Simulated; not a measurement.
# Se2Cu3Cl2O6, LDA: a self-consistent calculation at fixed positions

Program: an electronic-structure code (development build), plane waves with its own PAW datasets. The cell matches entry 2015726 of the Crystallography Open Database, at 0.990 times its volume per atom.

## Input

Lengths are in Å, energies in eV and positions fractional. Keys for the starting density, mixing and convergence are left out.

```yaml
crystal:
  lattice:
    - [4.45121023, 3.09745596, 0.0]
    - [4.45121023, -3.09745596, 0.0]
    - [2.61353452, 0.0, -7.0888611]
  atoms:
    - { symbol: Se, position: [0.84244, 0.84244, 0.73715] }
    - { symbol: Se, position: [0.15756, 0.15756, 0.26285] }
    - { symbol: Cu, position: [0.0, 0.0, 0.0] }
    - { symbol: Cu, position: [0.43034, 0.43034, 0.82039] }
    - { symbol: Cu, position: [0.56966, 0.56966, 0.17961] }
    - { symbol: Cl, position: [0.28908, 0.28908, 0.62983] }
    - { symbol: Cl, position: [0.71092, 0.71092, 0.37017] }
    - { symbol: O, position: [0.72895, 0.11095, 0.8494] }
    - { symbol: O, position: [0.88905, 0.27105, 0.1506] }
    - { symbol: O, position: [0.27105, 0.88905, 0.1506] }
    - { symbol: O, position: [0.11095, 0.72895, 0.8494] }
    - { symbol: O, position: [0.3508, 0.3508, 0.1343] }
    - { symbol: O, position: [0.6492, 0.6492, 0.8657] }
kpoints:
  mp_grid: { grid: [4, 4, 3], shift: [0.0, 0.0, 0.0] }
magnetization:
  spin_polarized: false
scf:
  occupations: { method: gaussian, width: 0.0164 }
  lower_state_search: "off"
hamiltonian:
  pseudopotentials: { kind: paw }
  xc: lda
basis:
  ecutwfc: 420
```

## Result

- Free energy: -35846.0947 eV per cell, -2757.3919 eV per atom (its zero depends on the PAW datasets)
- Energy extrapolated to zero smearing: -35846.0935 eV per cell
- Valence electrons: 139
- k-points at the start of the run: 17
- Spin: not polarised

Electrons near each atom are the smooth valence density's integral over a sphere (radii in Å: Se 1.40, Cu 1.40, Cl 1.28, O 0.95). The spheres may overlap, only waves up to 11 Å⁻¹ are summed, and the values aren't ionic charges.

| Atom | Electrons |
|---|---|
| Se 1 | 16.73 |
| Se 2 | 16.73 |
| Cu 3 | 19.06 |
| Cu 4 | 18.89 |
| Cu 5 | 18.89 |
| Cl 6 | 6.16 |
| Cl 7 | 6.16 |
| O 8 | 5.74 |
| O 9 | 5.74 |
| O 10 | 5.74 |
| O 11 | 5.74 |
| O 12 | 5.76 |
| O 13 | 5.76 |

Long-wave Fourier components of the smooth valence density, as its integral over the cell times exp(-iG·r), in electrons:

| h k l | d, Å | Re | Im |
|---|---|---|---|
| 0 0 1 | 7.089 | 43.2 | 0.00 |
| 0 1 0 | 4.976 | -1.35 | 0.00 |
| 1 0 0 | 4.976 | -1.35 | 0.00 |
| 0 1 1 | 4.536 | -6.72 | 0.00 |
| 1 0 1 | 4.536 | -6.72 | 0.00 |
| 1 1 1 | 4.309 | -19.5 | 0.00 |
| 1 1 0 | 4.176 | 26.2 | 0.00 |
| 0 1 -1 | 3.728 | 13.9 | 0.00 |
| 1 0 -1 | 3.728 | 13.9 | 0.00 |
| 0 0 2 | 3.544 | -34.8 | 0.00 |
| 1 1 2 | 3.330 | -7.56 | 0.00 |
| 0 1 2 | 3.217 | 13.9 | 0.00 |
| 1 0 2 | 3.217 | 13.9 | 0.00 |
| 1 1 -1 | 3.153 | 80.5 | 0.00 |

This state isn't known to be the ground state.
